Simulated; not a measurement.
# PdTi4, r2SCAN +U with spin-orbit coupling: a self-consistent calculation at fixed positions

Program: an electronic-structure code (development build), plane waves with its own PAW datasets. The cell is a crystal's, with a point defect. It was generated, and needn't be a real material.

## Input

Lengths are in Å, energies in eV and positions fractional. Keys for the starting density, mixing and convergence are left out.

```yaml
crystal:
  lattice:
    - [-1.536184, 1.523108, 4.969553]
    - [3.073318, 0.00314, -0.000673]
    - [0.00628, 6.138239, -0.012148]
  atoms:
    - { symbol: Pd, position: [0.98952, 0.9791, 0.505603], spin: 1, spin_axis: [0.00102, 1.0, -0.00198] }
    - { symbol: Ti, position: [0.724877, 0.371741, 0.292947], spin: 1, spin_axis: [0.00102, 1.0, -0.00198] }
    - { symbol: Ti, position: [0.727265, 0.426991, 0.82273], spin: 1, spin_axis: [0.00102, 1.0, -0.00198] }
    - { symbol: Ti, position: [0.395287, 0.707147, 0.160582], spin: 1, spin_axis: [0.00102, 1.0, -0.00198] }
    - { symbol: Ti, position: [0.32211, 0.586891, 0.670774], spin: 1, spin_axis: [0.00102, 1.0, -0.00198] }
kpoints:
  mp_grid: { grid: [4, 6, 3], shift: [0.0, 0.0, 0.5] }
magnetization:
  noncollinear: true
  spin_orbit: true
scf:
  occupations: { method: fermi_dirac }
hamiltonian:
  pseudopotentials: { kind: paw_fr }
  xc: r2scan
  hubbard:
    projectors: all-electron-ortho-atomic
    sites:
      - { species: Pd, l: d, u_eff: 2.02 }
      - { species: Ti, l: d, u_eff: 2.97 }
basis:
  ecutwfc: 500
```

## Result

- Free energy: -16981.8476 eV per cell, -3396.3695 eV per atom (its zero depends on the PAW datasets)
- Energy extrapolated to zero smearing: -16981.8099 eV per cell
- Valence electrons: 66
- k-points at the start of the run: 72
- Spin: spinor wavefunctions
- Total spin moment of the cell: about (0.0, 0.5, 0.0) μB

Electrons near each atom are the smooth valence density's integral over a sphere (radii in Å: Pd 1.40, Ti 1.40). The spheres may overlap, only waves up to 11 Å⁻¹ are summed, and the values aren't ionic charges. The spin moments are the program's own, under a smooth weight round each atom that overlaps its neighbours', so an atom can show some of a neighbour's spin and they needn't add up to the total.

| Atom | Electrons | Spin moment (x, y, z), μB |
|---|---|---|
| Pd 1 | 17.66 | 0.00, -0.04, 0.00 |
| Ti 2 | 10.94 | 0.00, 1.50, 0.00 |
| Ti 3 | 10.99 | 0.00, -1.15, 0.00 |
| Ti 4 | 10.94 | 0.00, 1.54, 0.00 |
| Ti 5 | 10.78 | 0.00, -1.49, 0.00 |

Eigenvalues of the Hubbard occupation matrices (spin and orbital together):

- Pd 1 4d: 0.93 0.94 0.94 0.94 0.94 0.95 0.95 0.95 0.95 0.96
- Ti 2 3d: 0.05 0.06 0.08 0.12 0.13 0.16 0.27 0.44 0.74 0.85
- Ti 3 3d: 0.05 0.08 0.10 0.14 0.15 0.22 0.24 0.25 0.77 0.84
- Ti 4 3d: 0.04 0.06 0.08 0.11 0.14 0.21 0.21 0.64 0.70 0.74
- Ti 5 3d: 0.04 0.06 0.08 0.09 0.12 0.13 0.18 0.42 0.83 0.86

Long-wave Fourier components of the smooth valence density, as its integral over the cell times exp(-iG·r), in electrons:

| h k l | d, Å | Re | Im |
|---|---|---|---|
| 0 0 1 | 5.872 | -13.6 | 0.19 |
| 1 0 0 | 4.972 | 0.23 | 5.59 |
| 1 0 1 | 4.495 | -13.8 | 5.08 |
| 1 0 -1 | 3.344 | -17.1 | -1.57 |
| 1 -1 0 | 2.937 | 1.66 | 0.53 |
| 0 1 0 | 2.936 | -7.89 | 3.80 |
| 0 0 2 | 2.936 | -5.80 | -3.95 |
| 1 0 2 | 2.929 | -1.29 | 1.26 |
| 0 1 1 | 2.724 | -9.89 | -3.73 |
| 1 -1 1 | 2.720 | -11.6 | 3.47 |
| 2 0 1 | 2.575 | -7.93 | -4.93 |
| 1 -1 -1 | 2.542 | -10.6 | -4.33 |
| 0 1 -1 | 2.538 | -9.78 | 4.09 |
| 2 0 0 | 2.486 | -4.17 | 8.38 |

This state isn't known to be the ground state.
